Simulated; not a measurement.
# S6P2Tl, PBE: a self-consistent calculation at fixed positions

Program: an electronic-structure code (development build), plane waves with its own PAW datasets. The cell is a crystal's, with a point defect. It was generated, and needn't be a real material.

## Input

Lengths are in Å, energies in eV and positions fractional. Keys for the starting density, mixing and convergence are left out.

```yaml
crystal:
  lattice:
    - [0.040114, 6.800203, 0.085852]
    - [4.04328, -3.320844, 4.439908]
    - [4.007904, 3.367011, -4.373516]
  atoms:
    - { symbol: S, position: [0.475053, 0.332241, 0.327581] }
    - { symbol: S, position: [0.476934, 0.679579, 0.708894] }
    - { symbol: P, position: [0.312511, 0.308298, 0.664922] }
    - { symbol: P, position: [0.669376, 0.652307, 0.319511] }
    - { symbol: Tl, position: [0.012075, 0.752226, 0.749143] }
    - { symbol: S, position: [0.502037, 0.24408, 0.755962] }
    - { symbol: S, position: [0.965776, 0.229971, 0.788164] }
    - { symbol: S, position: [0.536759, 0.806452, 0.226638] }
    - { symbol: S, position: [0.043134, 0.763522, 0.202989] }
kpoints:
  mp_grid: { grid: [4, 3, 3], shift: [0.5, 0.5, 0.0] }
magnetization:
  spin_polarized: false
scf:
  occupations: { method: gaussian, width: 0.1417 }
  lower_state_search: "off"
hamiltonian:
  pseudopotentials: { kind: paw }
  xc: pbe
basis:
  ecutwfc: 420
```

## Result

- Free energy: -18367.9566 eV per cell, -2040.8841 eV per atom (its zero depends on the PAW datasets)
- Energy extrapolated to zero smearing: -18367.9184 eV per cell
- Valence electrons: 59
- k-points at the start of the run: 18
- Spin: not polarised

Electrons near each atom are the smooth valence density's integral over a sphere (radii in Å: S 1.32, P 1.39, Tl 1.40). The spheres may overlap, only waves up to 11 Å⁻¹ are summed, and the values aren't ionic charges.

| Atom | Electrons |
|---|---|
| S 1 | 5.74 |
| S 2 | 5.28 |
| P 3 | 5.83 |
| P 4 | 5.44 |
| Tl 5 | 11.12 |
| S 6 | 5.44 |
| S 7 | 5.46 |
| S 8 | 5.27 |
| S 9 | 5.28 |

Long-wave Fourier components of the smooth valence density, as its integral over the cell times exp(-iG·r), in electrons:

| h k l | d, Å | Re | Im |
|---|---|---|---|
| 0 1 0 | 6.019 | -4.91 | 10.2 |
| 0 0 1 | 5.921 | -3.55 | 11.1 |
| 1 0 0 | 5.468 | -1.89 | -1.49 |
| 1 -1 1 | 5.337 | -2.24 | -0.14 |
| 1 0 1 | 5.223 | 11.2 | 10.8 |
| 1 -1 0 | 5.165 | 8.28 | -9.60 |
| 0 1 -1 | 4.448 | -1.12 | 1.91 |
| 0 1 1 | 4.025 | 6.41 | 1.31 |
| 1 1 0 | 3.438 | 1.40 | 8.32 |
| 2 -1 1 | 3.399 | 4.89 | 0.99 |
| 1 0 -1 | 3.385 | 0.89 | -7.10 |
| 1 -2 1 | 3.357 | 1.64 | -6.51 |
| 1 -1 2 | 3.337 | -1.01 | 7.73 |
| 1 1 1 | 3.272 | -5.06 | 1.55 |

This state isn't known to be the ground state.
